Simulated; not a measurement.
# Zn2Sb2Ba, r2SCAN: a self-consistent calculation at fixed positions

Program: an electronic-structure code (development build), plane waves with its own PAW datasets. The cell is a known structure type with other elements put in, at an estimated volume. It was generated, and needn't be a real material.

## Input

Lengths are in Å, energies in eV and positions fractional. Keys for the starting density, mixing and convergence are left out.

```yaml
crystal:
  lattice:
    - [2.374518, 4.112785, 0.0]
    - [-2.374518, 4.112785, 0.0]
    - [0.0, 0.0, 8.064402]
  atoms:
    - { symbol: Zn, position: [0.3333, 0.3334, 0.6247] }
    - { symbol: Zn, position: [0.6667, 0.6666, 0.3753] }
    - { symbol: Sb, position: [0.3333, 0.3334, 0.268] }
    - { symbol: Sb, position: [0.6667, 0.6666, 0.732] }
    - { symbol: Ba, position: [0.0, 0.0, 0.0] }
kpoints:
  mp_grid: { grid: [5, 5, 3], shift: [0.0, 0.0, 0.0] }
magnetization:
  spin_polarized: false
scf:
  occupations: { method: methfessel_paxton, width: 0.2731 }
  lower_state_search: "off"
hamiltonian:
  pseudopotentials: { kind: paw }
  xc: r2scan
basis:
  ecutwfc: 500
```

## Result

- Free energy: -25616.9181 eV per cell, -5123.3836 eV per atom (its zero depends on the PAW datasets)
- Energy extrapolated to zero smearing: -25616.9195 eV per cell
- Valence electrons: 64
- k-points at the start of the run: 24
- Spin: not polarised

Electrons near each atom are the smooth valence density's integral over a sphere (radii in Å: Zn 1.40, Sb 1.40, Ba 1.40). The spheres may overlap, only waves up to 11 Å⁻¹ are summed, and the values aren't ionic charges.

| Atom | Electrons |
|---|---|
| Zn 1 | 10.95 |
| Zn 2 | 10.95 |
| Sb 3 | 13.14 |
| Sb 4 | 13.14 |
| Ba 5 | 7.31 |

Long-wave Fourier components of the smooth valence density, as the integral over the cell of the density times exp(-iG·r), in electrons:

| h k l | d, Å | Re | Im |
|---|---|---|---|
| 0 0 1 | 8.064 | -10.8 | 0.00 |
| 0 1 0 | 4.113 | -15.5 | 0.00 |
| 1 0 0 | 4.113 | -15.5 | 0.00 |
| 1 1 0 | 4.113 | -15.5 | 0.00 |
| 0 0 2 | 4.032 | -16.2 | 0.00 |
| 0 1 1 | 3.664 | 5.83 | 0.00 |
| 0 1 -1 | 3.664 | 18.8 | 0.00 |
| 1 0 1 | 3.664 | 5.82 | 0.00 |
| 1 0 -1 | 3.664 | 18.8 | 0.00 |
| 1 1 1 | 3.664 | 18.8 | 0.00 |
| 1 1 -1 | 3.664 | 5.82 | 0.00 |
| 0 1 2 | 2.879 | 0.56 | 0.00 |
| 0 1 -2 | 2.879 | 22.5 | 0.00 |
| 1 0 2 | 2.879 | 0.54 | 0.00 |

This state isn't known to be the ground state.
